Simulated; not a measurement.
# In3Er, r2SCAN +U: a self-consistent calculation at fixed positions

Program: an electronic-structure code (development build), plane waves with its own PAW datasets. The cell is strained, with displaced atoms. It was generated, and needn't be a real material.

## Input

Lengths are in Å, energies in eV and positions fractional. Keys for the starting density, mixing and convergence are left out.

```yaml
crystal:
  lattice:
    - [4.573471, -0.023781, -0.019018]
    - [-0.023781, 4.517719, 0.003003]
    - [-0.019018, 0.003003, 4.53647]
  atoms:
    - { symbol: In, position: [0.022573, 0.520928, 0.5], spin: 0.0 }
    - { symbol: In, position: [0.514336, 0.003764, 0.492591], spin: 0.0 }
    - { symbol: In, position: [0.526873, 0.494424, 0.00946], spin: 0.0 }
    - { symbol: Er, position: [0.000704, 0.009285, 0.993824], spin: 3.0 }
kpoints:
  mp_grid: { grid: [4, 4, 4], shift: [0.0, 0.5, 0.0] }
magnetization:
  spin_polarized: true
scf:
  occupations: { method: fermi_dirac }
hamiltonian:
  pseudopotentials: { kind: paw }
  xc: r2scan
  hubbard:
    projectors: all-electron-ortho-atomic
    sites: [{ species: Er, l: f, u_eff: 3.56 }]
basis:
  ecutwfc: 500
```

## Result

- Free energy: -28936.8366 eV per cell, -7234.2092 eV per atom (its zero depends on the PAW datasets)
- Energy extrapolated to zero smearing: -28936.8025 eV per cell
- Valence electrons: 61
- k-points at the start of the run: 32
- Spin: collinear
- Total spin moment of the cell: about 3.1 μB

Electrons near each atom are the smooth valence density's integral over a sphere (radii in Å: In 1.40, Er 1.40). The spheres may overlap, only waves up to 11 Å⁻¹ are summed, and the values aren't ionic charges. The spin moments are the program's own, from other spheres that don't overlap.

| Atom | Electrons | Spin moment, μB |
|---|---|---|
| In 1 | 11.53 | -0.01 |
| In 2 | 11.52 | 0.00 |
| In 3 | 11.53 | -0.01 |
| Er 4 | 19.85 | 3.06 |

Eigenvalues of the Hubbard occupation matrices (spin up; spin down):

- Er 4 4f: 1.00 1.00 1.00 1.00 1.00 1.00 1.00; 0.00 0.01 0.01 1.00 1.00 1.00 1.00

Long-wave Fourier components of the smooth valence density, as the integral over the cell of the density times exp(-iG·r), in electrons:

| h k l | d, Å | Re | Im |
|---|---|---|---|
| 1 0 0 | 4.573 | 7.86 | 1.10 |
| 0 0 1 | 4.536 | 7.74 | -0.36 |
| 0 1 0 | 4.518 | 7.81 | -0.31 |
| 1 0 -1 | 3.234 | 6.92 | 0.29 |
| 1 -1 0 | 3.231 | 6.72 | -0.20 |
| 1 0 1 | 3.207 | 7.12 | 3.12 |
| 0 1 1 | 3.203 | 6.79 | -1.33 |
| 0 1 -1 | 3.199 | 6.77 | -2.68 |
| 1 1 0 | 3.197 | 7.10 | 1.08 |
| 1 -1 -1 | 2.640 | 33.0 | -1.59 |
| 1 -1 1 | 2.623 | 32.6 | -0.73 |
| 1 1 -1 | 2.619 | 32.4 | -4.65 |
| 1 1 1 | 2.607 | 32.3 | -3.80 |
| 2 0 0 | 2.287 | 27.9 | -4.59 |

This state isn't known to be the ground state. An open f shell has many self-consistent states, and a run often ends in a higher one.
